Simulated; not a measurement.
# Sc4O10Ge2, PBE: a self-consistent calculation at fixed positions

Program: an electronic-structure code (development build), plane waves with its own PAW datasets. The cell is a known structure type with other elements put in, then strained and with its atoms displaced. It was generated, and needn't be a real material.

## Input

Lengths are in Å, energies in eV and positions fractional. Keys for the starting density, mixing and convergence are left out.

```yaml
crystal:
  lattice:
    - [0.037328, 5.230074, -0.032275]
    - [7.404195, -2.561804, 0.047242]
    - [-0.021347, 0.031587, -5.073759]
  atoms:
    - { symbol: Sc, position: [0.380134, 0.336779, 0.761446] }
    - { symbol: Sc, position: [0.613764, 0.666803, 0.241594] }
    - { symbol: Sc, position: [0.059438, 0.670334, 0.755468] }
    - { symbol: Sc, position: [0.94531, 0.336381, 0.242906] }
    - { symbol: O, position: [0.585439, 0.001431, 0.47408] }
    - { symbol: O, position: [0.417816, 0.000838, 0.970665] }
    - { symbol: O, position: [0.266118, 0.199352, 0.338012] }
    - { symbol: O, position: [0.737703, 0.808587, 0.83464] }
    - { symbol: O, position: [0.067817, 0.808178, 0.33605] }
    - { symbol: O, position: [0.931471, 0.192085, 0.835065] }
    - { symbol: Ge, position: [0.678674, 0.99671, 0.792043] }
    - { symbol: Ge, position: [0.3136, 0.995848, 0.289096] }
    - { symbol: O, position: [0.735834, 0.50619, 0.523277] }
    - { symbol: O, position: [0.262958, 0.49284, 0.026341] }
    - { symbol: O, position: [0.221684, 0.490063, 0.526038] }
    - { symbol: O, position: [0.772631, 0.507462, 0.031784] }
kpoints:
  mp_grid: { grid: [4, 3, 4], shift: [0.0, 0.0, 0.5] }
magnetization:
  spin_polarized: false
scf:
  occupations: { method: fermi_dirac }
  lower_state_search: "off"
hamiltonian:
  pseudopotentials: { kind: paw }
  xc: pbe
basis:
  ecutwfc: 420
```

## Result

- Free energy: -22821.5685 eV per cell, -1426.3480 eV per atom (its zero depends on the PAW datasets)
- Energy extrapolated to zero smearing: -22821.5685 eV per cell
- Valence electrons: 132
- k-points at the start of the run: 24
- Spin: not polarised

Electrons near each atom are the smooth valence density's integral over a sphere (radii in Å: Sc 1.40, O 0.95, Ge 1.40). The spheres may overlap, only waves up to 11 Å⁻¹ are summed, and the values aren't ionic charges.

| Atom | Electrons |
|---|---|
| Sc 1 | 9.70 |
| Sc 2 | 9.69 |
| Sc 3 | 9.56 |
| Sc 4 | 9.70 |
| O 5 | 5.95 |
| O 6 | 6.01 |
| O 7 | 5.76 |
| O 8 | 5.86 |
| O 9 | 5.83 |
| O 10 | 5.79 |
| Ge 11 | 16.43 |
| Ge 12 | 16.04 |
| O 13 | 5.65 |
| O 14 | 5.72 |
| O 15 | 5.68 |
| O 16 | 5.70 |

Long-wave Fourier components of the smooth valence density, as its integral over the cell times exp(-iG·r), in electrons:

| h k l | d, Å | Re | Im |
|---|---|---|---|
| 0 1 0 | 7.422 | 2.11 | 0.56 |
| 0 0 1 | 5.073 | 1.69 | -0.17 |
| 1 0 0 | 4.955 | -5.69 | -0.53 |
| 1 -1 0 | 4.910 | -6.22 | 0.55 |
| 0 1 -1 | 4.205 | -0.42 | -0.67 |
| 0 1 1 | 4.172 | -0.54 | 0.75 |
| 0 2 0 | 3.711 | 21.9 | 1.90 |
| 1 1 0 | 3.620 | -26.6 | 0.10 |
| 1 -2 0 | 3.569 | -26.6 | 0.20 |
| 1 0 1 | 3.561 | -15.3 | 6.65 |
| 1 -1 1 | 3.554 | -16.3 | 7.29 |
| 1 0 -1 | 3.529 | 14.4 | 7.21 |
| 1 -1 -1 | 3.503 | 16.9 | 7.15 |
| 0 2 -1 | 3.007 | -0.44 | 0.05 |

This state isn't known to be the ground state.
